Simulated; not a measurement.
# Al2S8P2, PBE: a self-consistent calculation at fixed positions

Program: an electronic-structure code (development build), plane waves with its own PAW datasets. The cell is strained, with displaced atoms. It was generated, and needn't be a real material.

## Input

Lengths are in Å, energies in eV and positions fractional. Keys for the starting density, mixing and convergence are left out.

```yaml
crystal:
  lattice:
    - [5.670809, 0.008627, 0.01051]
    - [0.008719, 5.65198, 0.047918]
    - [0.016954, 0.076484, 8.940146]
  atoms:
    - { symbol: Al, position: [0.502362, 0.999377, 0.499771] }
    - { symbol: S, position: [0.199896, 0.259481, 0.120011] }
    - { symbol: S, position: [0.803951, 0.751266, 0.128758] }
    - { symbol: S, position: [0.205674, 0.745342, 0.871186] }
    - { symbol: S, position: [0.800718, 0.263971, 0.873028] }
    - { symbol: Al, position: [0.00226, 0.995336, 0.004652] }
    - { symbol: S, position: [0.742403, 0.800308, 0.630006] }
    - { symbol: S, position: [0.26443, 0.198793, 0.63144] }
    - { symbol: S, position: [0.740152, 0.205123, 0.367639] }
    - { symbol: S, position: [0.263087, 0.798255, 0.372689] }
    - { symbol: P, position: [0.997447, 0.500353, 0.995241] }
    - { symbol: P, position: [0.000249, 0.005563, 0.504488] }
kpoints:
  mp_grid: { grid: [3, 3, 2], shift: [0.0, 0.5, 0.5] }
magnetization:
  spin_polarized: false
scf:
  occupations: { method: fermi_dirac }
  lower_state_search: "off"
hamiltonian:
  pseudopotentials: { kind: paw }
  xc: pbe
basis:
  ecutwfc: 420
```

## Result

- Free energy: -9807.9036 eV per cell, -817.3253 eV per atom (its zero depends on the PAW datasets)
- Energy extrapolated to zero smearing: -9807.9034 eV per cell
- Valence electrons: 64
- k-points at the start of the run: 9
- Spin: not polarised

Electrons near each atom are the smooth valence density's integral over a sphere (radii in Å: Al 1.40, S 1.32, P 1.39). The spheres may overlap, only waves up to 11 Å⁻¹ are summed, and the values aren't ionic charges.

| Atom | Electrons |
|---|---|
| Al 1 | 3.28 |
| S 2 | 5.51 |
| S 3 | 5.48 |
| S 4 | 5.46 |
| S 5 | 5.49 |
| Al 6 | 3.03 |
| S 7 | 5.44 |
| S 8 | 5.42 |
| S 9 | 5.40 |
| S 10 | 5.39 |
| P 11 | 5.29 |
| P 12 | 4.84 |

Long-wave Fourier components of the smooth valence density, as the integral over the cell of the density times exp(-iG·r), in electrons:

| h k l | d, Å | Re | Im |
|---|---|---|---|
| 0 0 1 | 8.939 | 0.44 | 0.38 |
| 1 0 0 | 5.671 | 11.7 | -0.04 |
| 0 1 0 | 5.651 | 8.49 | -0.04 |
| 0 1 1 | 4.814 | -10.4 | -0.25 |
| 1 0 1 | 4.797 | 7.93 | -0.09 |
| 1 0 -1 | 4.780 | 7.26 | -0.14 |
| 0 1 -1 | 4.740 | -10.3 | -0.05 |
| 0 0 2 | 4.470 | 7.57 | -0.04 |
| 1 1 0 | 4.009 | -0.48 | -0.12 |
| 1 -1 0 | 3.997 | -0.70 | -0.06 |
| 1 1 1 | 3.678 | -2.37 | -0.28 |
| 1 -1 -1 | 3.662 | -2.64 | -0.07 |
| 1 1 -1 | 3.638 | -2.97 | 0.33 |
| 1 -1 1 | 3.636 | -2.14 | 0.20 |

This state isn't known to be the ground state.
